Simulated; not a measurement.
# Sn2Mn2F12, PBE +U: a self-consistent calculation at fixed positions

Program: an electronic-structure code (development build), plane waves with its own PAW datasets. The cell matches entry 1537431 of the Crystallography Open Database, at 1.011 times its volume per atom.

## Input

Lengths are in Å, energies in eV and positions fractional. Keys for the starting density, mixing and convergence are left out.

```yaml
crystal:
  lattice:
    - [2.71456326, 1.56725134, 4.72865881]
    - [-2.71456326, 1.56725134, 4.72865881]
    - [0.0, -6.26900537, 9.45731762]
  atoms:
    - { symbol: Sn, position: [0.0, 0.0, 0.0] }
    - { symbol: Sn, position: [0.0, 0.0, 0.5] }
    - { symbol: Mn, position: [0.5, 0.5, 0.25], spin: 4.5 }
    - { symbol: Mn, position: [0.5, 0.5, 0.75], spin: -4.5 }
    - { symbol: F, position: [0.421, 0.809, 0.0095] }
    - { symbol: F, position: [0.421, 0.809, 0.5095] }
    - { symbol: F, position: [0.019, 0.421, 0.4045] }
    - { symbol: F, position: [0.019, 0.421, 0.9045] }
    - { symbol: F, position: [0.809, 0.019, 0.2105] }
    - { symbol: F, position: [0.809, 0.019, 0.7105] }
    - { symbol: F, position: [0.579, 0.191, 0.4905] }
    - { symbol: F, position: [0.579, 0.191, 0.9905] }
    - { symbol: F, position: [0.981, 0.579, 0.0955] }
    - { symbol: F, position: [0.981, 0.579, 0.5955] }
    - { symbol: F, position: [0.191, 0.981, 0.2895] }
    - { symbol: F, position: [0.191, 0.981, 0.7895] }
kpoints:
  mp_grid: { grid: [4, 4, 2], shift: [0.5, 0.5, 0.5] }
magnetization:
  spin_polarized: true
scf:
  occupations: { method: cold, width: 0.0835 }
hamiltonian:
  pseudopotentials: { kind: paw }
  xc: pbe
  hubbard:
    projectors: all-electron-ortho-atomic
    sites: [{ species: Mn, l: d, u_eff: 2.82 }]
basis:
  ecutwfc: 420
```

## Result

- Free energy: -29548.0801 eV per cell, -1846.7550 eV per atom (its zero depends on the PAW datasets)
- Energy extrapolated to zero smearing: -29548.0801 eV per cell
- Valence electrons: 142
- k-points at the start of the run: 16
- Spin: collinear
- Total spin moment of the cell: about 0.0 μB

Electrons near each atom are the smooth valence density's integral over a sphere (radii in Å: Sn 1.40, Mn 1.40, F 0.96). The spheres may overlap, only waves up to 11 Å⁻¹ are summed, and the values aren't ionic charges. The spin moments are the program's own, from other spheres that don't overlap.

| Atom | Electrons | Spin moment, μB |
|---|---|---|
| Sn 1 | 12.42 | 0.00 |
| Sn 2 | 12.42 | 0.00 |
| Mn 3 | 13.30 | 4.55 |
| Mn 4 | 13.30 | -4.55 |
| F 5 | 6.67 | 0.01 |
| F 6 | 6.67 | -0.01 |
| F 7 | 6.67 | 0.01 |
| F 8 | 6.67 | -0.01 |
| F 9 | 6.67 | 0.01 |
| F 10 | 6.67 | -0.01 |
| F 11 | 6.67 | 0.01 |
| F 12 | 6.67 | -0.01 |
| F 13 | 6.67 | 0.01 |
| F 14 | 6.67 | -0.01 |
| F 15 | 6.67 | 0.01 |
| F 16 | 6.67 | -0.01 |

Long-wave Fourier components of the smooth valence density, as its integral over the cell times exp(-iG·r), in electrons:

| h k l | d, Å | Re | Im |
|---|---|---|---|
| 1 1 2 | 4.729 | -3.02 | 0.00 |
| 0 1 0 | 4.463 | 8.48 | 0.00 |
| 1 0 0 | 4.463 | 8.48 | 0.00 |
| 0 0 2 | 4.463 | 8.48 | 0.00 |
| 0 1 2 | 3.919 | 33.8 | 0.00 |
| 1 0 2 | 3.919 | 33.8 | 0.00 |
| 1 1 0 | 3.919 | 33.8 | 0.00 |
| 1 2 2 | 2.831 | 42.2 | 0.00 |
| 2 1 2 | 2.831 | 42.2 | 0.00 |
| 1 1 4 | 2.831 | 42.2 | 0.00 |
| 1 -1 0 | 2.715 | 6.57 | 0.00 |
| 0 1 -2 | 2.715 | 6.57 | 0.00 |
| 1 0 -2 | 2.715 | 6.57 | 0.00 |
| 2 1 4 | 2.429 | -14.0 | 0.00 |

This state isn't known to be the ground state.
